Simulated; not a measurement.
# K2SeSnF6, r2SCAN: a self-consistent calculation at fixed positions

Program: an electronic-structure code (development build), plane waves with its own PAW datasets. The cell is a known structure type with other elements put in, then strained and with its atoms displaced. It was generated, and needn't be a real material.

## Input

Lengths are in Å, energies in eV and positions fractional. Keys for the starting density, mixing and convergence are left out.

```yaml
crystal:
  lattice:
    - [0.010592, 4.107056, 4.107666]
    - [4.089489, 0.031601, 4.086657]
    - [4.098241, 4.094799, 0.022849]
  atoms:
    - { symbol: K, position: [0.23262, 0.225926, 0.275944] }
    - { symbol: K, position: [0.751828, 0.740351, 0.746092] }
    - { symbol: Se, position: [0.486915, 0.48788, 0.517167] }
    - { symbol: Sn, position: [0.005988, 0.98504, 0.003438] }
    - { symbol: F, position: [0.775664, 0.242306, 0.227129] }
    - { symbol: F, position: [0.224199, 0.73981, 0.273647] }
    - { symbol: F, position: [0.219109, 0.780915, 0.737494] }
    - { symbol: F, position: [0.762089, 0.233566, 0.777154] }
    - { symbol: F, position: [0.223366, 0.235696, 0.766653] }
    - { symbol: F, position: [0.778635, 0.785624, 0.228972] }
kpoints:
  mp_grid: { grid: [4, 4, 4], shift: [0.5, 0.5, 0.0] }
magnetization:
  spin_polarized: false
scf:
  occupations: { method: gaussian, width: 0.2386 }
  lower_state_search: "off"
hamiltonian:
  pseudopotentials: { kind: paw }
  xc: r2scan
basis:
  ecutwfc: 500
```

## Result

- Free energy: -19458.8342 eV per cell, -1945.8834 eV per atom (its zero depends on the PAW datasets)
- Energy extrapolated to zero smearing: -19458.7594 eV per cell
- Valence electrons: 90
- k-points at the start of the run: 32
- Spin: not polarised

Electrons near each atom are the smooth valence density's integral over a sphere (radii in Å: K 1.40, Se 1.40, Sn 1.40, F 0.96). The spheres may overlap, only waves up to 11 Å⁻¹ are summed, and the values aren't ionic charges.

| Atom | Electrons |
|---|---|
| K 1 | 7.85 |
| K 2 | 7.85 |
| Se 3 | 15.21 |
| Sn 4 | 13.80 |
| F 5 | 6.80 |
| F 6 | 6.79 |
| F 7 | 6.82 |
| F 8 | 6.82 |
| F 9 | 6.83 |
| F 10 | 6.91 |

Long-wave Fourier components of the smooth valence density, as its integral over the cell times exp(-iG·r), in electrons:

| h k l | d, Å | Re | Im |
|---|---|---|---|
| 1 1 1 | 4.744 | 0.82 | -0.53 |
| 1 0 0 | 4.727 | 4.00 | -1.30 |
| 0 0 1 | 4.708 | -1.93 | 1.33 |
| 0 1 0 | 4.695 | 1.57 | -0.24 |
| 0 1 1 | 4.088 | 22.6 | -2.21 |
| 1 1 0 | 4.086 | 23.0 | 2.27 |
| 1 0 1 | 4.085 | 22.5 | 2.38 |
| 2 1 1 | 2.904 | 18.3 | 3.91 |
| 1 1 2 | 2.897 | 17.8 | -0.59 |
| 1 2 1 | 2.891 | 17.8 | 6.17 |
| 1 0 -1 | 2.889 | 17.5 | 6.30 |
| 1 -1 0 | 2.883 | 18.1 | -1.41 |
| 0 1 -1 | 2.873 | 17.3 | 0.77 |
| 2 1 2 | 2.474 | -4.26 | -0.46 |

This state isn't known to be the ground state.
